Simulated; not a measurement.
# Sr2N4C2, r2SCAN: a self-consistent calculation at fixed positions

Program: an electronic-structure code (development build), plane waves with its own PAW datasets. The cell is strained, with displaced atoms. It was generated, and needn't be a real material.

## Input

Lengths are in Å, energies in eV and positions fractional. Keys for the starting density, mixing and convergence are left out.

```yaml
crystal:
  lattice:
    - [4.092895, 2.387472, -5.07859]
    - [-1.982161, 3.419624, -0.023002]
    - [2.008333, 1.121495, 5.01528]
  atoms:
    - { symbol: Sr, position: [0.488363, 0.001516, 0.001771] }
    - { symbol: Sr, position: [0.009151, 0.498797, 0.501396] }
    - { symbol: "N", position: [0.434327, 0.501538, 0.661337] }
    - { symbol: "N", position: [0.910747, 0.996195, 0.150236] }
    - { symbol: "N", position: [0.083476, 0.985243, 0.827242] }
    - { symbol: "N", position: [0.572768, 0.495645, 0.31744] }
    - { symbol: C, position: [0.997856, 0.005362, 0.004216] }
    - { symbol: C, position: [0.509085, 0.493255, 0.500482] }
kpoints:
  mp_grid: { grid: [3, 5, 4], shift: [0.5, 0.5, 0.0] }
magnetization:
  spin_polarized: false
scf:
  occupations: { method: fermi_dirac }
  lower_state_search: "off"
hamiltonian:
  pseudopotentials: { kind: paw }
  xc: r2scan
basis:
  ecutwfc: 500
```

## Result

- Free energy: -9160.1372 eV per cell, -1145.0171 eV per atom (its zero depends on the PAW datasets)
- Energy extrapolated to zero smearing: -9160.1372 eV per cell
- Valence electrons: 48
- k-points at the start of the run: 31
- Spin: not polarised

Electrons near each atom are the smooth valence density's integral over a sphere (radii in Å: Sr 1.40, N 1.02, C 1.06). The spheres may overlap, only waves up to 11 Å⁻¹ are summed, and the values aren't ionic charges.

| Atom | Electrons |
|---|---|
| Sr 1 | 8.05 |
| Sr 2 | 8.02 |
| N 3 | 5.44 |
| N 4 | 5.44 |
| N 5 | 5.18 |
| N 6 | 5.33 |
| C 7 | 5.12 |
| C 8 | 5.34 |

Long-wave Fourier components of the smooth valence density, as the integral over the cell of the density times exp(-iG·r), in electrons:

| h k l | d, Å | Re | Im |
|---|---|---|---|
| 1 0 0 | 6.424 | -0.52 | -0.46 |
| 0 0 1 | 5.103 | 0.55 | 0.00 |
| 1 0 -1 | 5.035 | -7.62 | -0.45 |
| 0 1 0 | 3.952 | -0.04 | 0.10 |
| 1 0 1 | 3.413 | 7.22 | 0.72 |
| 1 1 0 | 3.369 | 7.96 | 0.27 |
| 1 -1 0 | 3.364 | 7.56 | -0.68 |
| 2 0 -1 | 3.353 | -1.07 | 1.56 |
| 2 0 0 | 3.212 | 22.8 | -0.12 |
| 0 1 -1 | 3.141 | 21.9 | -0.09 |
| 1 1 -1 | 3.127 | -0.19 | -0.48 |
| 0 1 1 | 3.109 | 20.9 | 0.57 |
| 1 -1 -1 | 3.092 | -0.42 | -0.34 |
| 1 0 -2 | 2.758 | 0.09 | -0.55 |

This state isn't known to be the ground state.
